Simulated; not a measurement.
# CuS2, HSE06: a self-consistent calculation at fixed positions

Program: an electronic-structure code (development build), plane waves with its own PAW datasets. The cell is a known structure type with other elements put in, at an estimated volume. It was generated, and needn't be a real material.

## Input

Lengths are in Å, energies in eV and positions fractional. Keys for the starting density, mixing and convergence are left out.

```yaml
crystal:
  lattice:
    - [1.64042926, 2.84130598, 0.0]
    - [-1.64042926, 2.84130598, 0.0]
    - [0.0, 0.0, 4.79779614]
  atoms:
    - { symbol: Cu, position: [0.0, 0.0, 0.0], spin: 1.0 }
    - { symbol: S, position: [0.6667, 0.6666, 0.2775] }
    - { symbol: S, position: [0.3333, 0.3334, 0.7225] }
kpoints:
  mp_grid: { grid: [4, 4, 2], shift: [0, 0, 0] }
magnetization:
  spin_polarized: true
scf:
  occupations: { method: fermi_dirac, width: 0.0487 }
hamiltonian:
  pseudopotentials: { kind: paw }
  xc: hse06
basis:
  ecutwfc: 420
```

## Result

The hybrid ran on the mesh above. Its free energy and density were then corrected to a 6×6×4 mesh, by adding the change that a PBE run showed between the two meshes.

- Free energy: -8427.9191 eV per cell, -2809.3064 eV per atom (its zero depends on the PAW datasets)
- Valence electrons: 31
- k-points at the start of the run: 14
- Spin: collinear, with every site's spin moment under 0.01 μB

Electrons near each atom are the smooth valence density's integral over a sphere (radii in Å: Cu 1.40, S 1.32). The spheres may overlap, only waves up to 11 Å⁻¹ are summed, and the values aren't ionic charges.

| Atom | Electrons |
|---|---|
| Cu 1 | 19.13 |
| S 2 | 5.21 |
| S 3 | 5.21 |

Long-wave Fourier components of the smooth valence density, as the integral over the cell of the density times exp(-iG·r), in electrons:

| h k l | d, Å | Re | Im |
|---|---|---|---|
| 0 0 1 | 4.798 | 15.4 | 0.00 |
| 0 1 0 | 2.841 | 11.9 | 0.00 |
| 1 0 0 | 2.841 | 11.9 | 0.00 |
| 1 1 0 | 2.841 | 11.9 | 0.00 |
| 0 1 1 | 2.445 | 16.1 | 0.00 |
| 0 1 -1 | 2.445 | 10.6 | 0.00 |
| 1 0 1 | 2.445 | 16.1 | 0.00 |
| 1 0 -1 | 2.445 | 10.5 | 0.00 |
| 1 1 1 | 2.445 | 10.5 | 0.00 |
| 1 1 -1 | 2.445 | 16.1 | 0.00 |
| 0 0 2 | 2.399 | 9.93 | 0.00 |
| 0 1 2 | 1.833 | 10.8 | 0.00 |
| 0 1 -2 | 1.833 | 11.3 | 0.00 |
| 1 0 2 | 1.833 | 10.8 | 0.00 |

This state isn't known to be the ground state.
